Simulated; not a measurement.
# Sr8F15, r2SCAN: a self-consistent calculation at fixed positions

Program: an electronic-structure code (development build), plane waves with its own PAW datasets. The cell is a crystal's, with a point defect. It was generated, and needn't be a real material.

## Input

Lengths are in Å, energies in eV and positions fractional. Keys for the starting density, mixing and convergence are left out.

```yaml
crystal:
  lattice:
    - [0.0, 5.85253863, 5.85253863]
    - [5.85253863, 0.0, 5.85253863]
    - [5.85253863, 5.85253863, 0.0]
  atoms:
    - { symbol: Sr, position: [0.99842323, 0.99842323, 0.99842323], spin: 0.25 }
    - { symbol: Sr, position: [0.99842323, 0.99842323, 0.504730311], spin: 0.25 }
    - { symbol: Sr, position: [0.99842323, 0.504730311, 0.99842323], spin: 0.25 }
    - { symbol: Sr, position: [0.0, 0.5, 0.5] }
    - { symbol: Sr, position: [0.504730311, 0.99842323, 0.99842323], spin: 0.25 }
    - { symbol: Sr, position: [0.5, 0.0, 0.5] }
    - { symbol: Sr, position: [0.5, 0.5, 0.0] }
    - { symbol: Sr, position: [0.5, 0.5, 0.5] }
    - { symbol: F, position: [0.125, 0.125, 0.125] }
    - { symbol: F, position: [0.125, 0.125, 0.625] }
    - { symbol: F, position: [0.125, 0.625, 0.125] }
    - { symbol: F, position: [0.125, 0.625, 0.625] }
    - { symbol: F, position: [0.625, 0.125, 0.125] }
    - { symbol: F, position: [0.625, 0.125, 0.625] }
    - { symbol: F, position: [0.625, 0.625, 0.125] }
    - { symbol: F, position: [0.625, 0.625, 0.625] }
    - { symbol: F, position: [0.375, 0.375, 0.375] }
    - { symbol: F, position: [0.375, 0.375, 0.875] }
    - { symbol: F, position: [0.375, 0.875, 0.375] }
    - { symbol: F, position: [0.375, 0.875, 0.875] }
    - { symbol: F, position: [0.875, 0.375, 0.375] }
    - { symbol: F, position: [0.875, 0.375, 0.875] }
    - { symbol: F, position: [0.875, 0.875, 0.375] }
kpoints:
  mp_grid: { grid: [3, 3, 3], shift: [0.0, 0.0, 0.0] }
magnetization:
  spin_polarized: true
scf:
  occupations: { method: fermi_dirac }
hamiltonian:
  pseudopotentials: { kind: paw }
  xc: r2scan
basis:
  ecutwfc: 500
```

## Result

- Free energy: -40638.5018 eV per cell, -1766.8914 eV per atom (its zero depends on the PAW datasets)
- Energy extrapolated to zero smearing: -40638.5010 eV per cell
- Valence electrons: 185
- k-points at the start of the run: 4
- Spin: collinear
- Total spin moment of the cell: about 1.0 μB

Electrons near each atom are the smooth valence density's integral over a sphere (radii in Å: Sr 1.40, F 0.96). The spheres may overlap, only waves up to 11 Å⁻¹ are summed, and the values aren't ionic charges. The spin moments are the program's own, from other spheres that don't overlap.

| Atom | Electrons | Spin moment, μB |
|---|---|---|
| Sr 1 | 8.02 | 0.03 |
| Sr 2 | 8.02 | 0.03 |
| Sr 3 | 8.02 | 0.03 |
| Sr 4 | 8.02 | 0.00 |
| Sr 5 | 8.02 | 0.03 |
| Sr 6 | 8.02 | 0.00 |
| Sr 7 | 8.02 | 0.00 |
| Sr 8 | 8.02 | 0.00 |
| F 9 | 6.74 | 0.01 |
| F 10 | 6.75 | 0.01 |
| F 11 | 6.75 | 0.01 |
| F 12 | 6.75 | 0.01 |
| F 13 | 6.75 | 0.01 |
| F 14 | 6.75 | 0.01 |
| F 15 | 6.75 | 0.01 |
| F 16 | 6.75 | 0.00 |
| F 17 | 6.75 | 0.00 |
| F 18 | 6.75 | 0.00 |
| F 19 | 6.75 | 0.00 |
| F 20 | 6.75 | 0.00 |
| F 21 | 6.75 | 0.00 |
| F 22 | 6.75 | 0.00 |
| F 23 | 6.75 | 0.00 |

Long-wave Fourier components of the smooth valence density, as its integral over the cell times exp(-iG·r), in electrons:

| h k l | d, Å | Re | Im |
|---|---|---|---|
| 0 0 1 | 6.758 | -4.73 | -4.25 |
| 0 1 0 | 6.758 | -4.73 | -4.25 |
| 1 0 0 | 6.758 | -4.73 | -4.25 |
| 1 1 1 | 6.758 | 4.73 | -4.25 |
| 0 1 1 | 5.853 | 0.00 | -6.01 |
| 1 0 1 | 5.853 | 0.00 | -6.01 |
| 1 1 0 | 5.853 | 0.00 | -6.01 |
| 1 2 1 | 4.138 | 6.15 | 0.00 |
| 2 1 1 | 4.138 | 6.15 | 0.00 |
| 0 1 -1 | 4.138 | -6.15 | 0.00 |
| 1 0 -1 | 4.138 | -6.15 | 0.00 |
| 1 1 2 | 4.138 | 6.15 | 0.00 |
| 1 -1 0 | 4.138 | -6.15 | 0.00 |
| 0 1 2 | 3.529 | 4.12 | -4.05 |

This state isn't known to be the ground state.
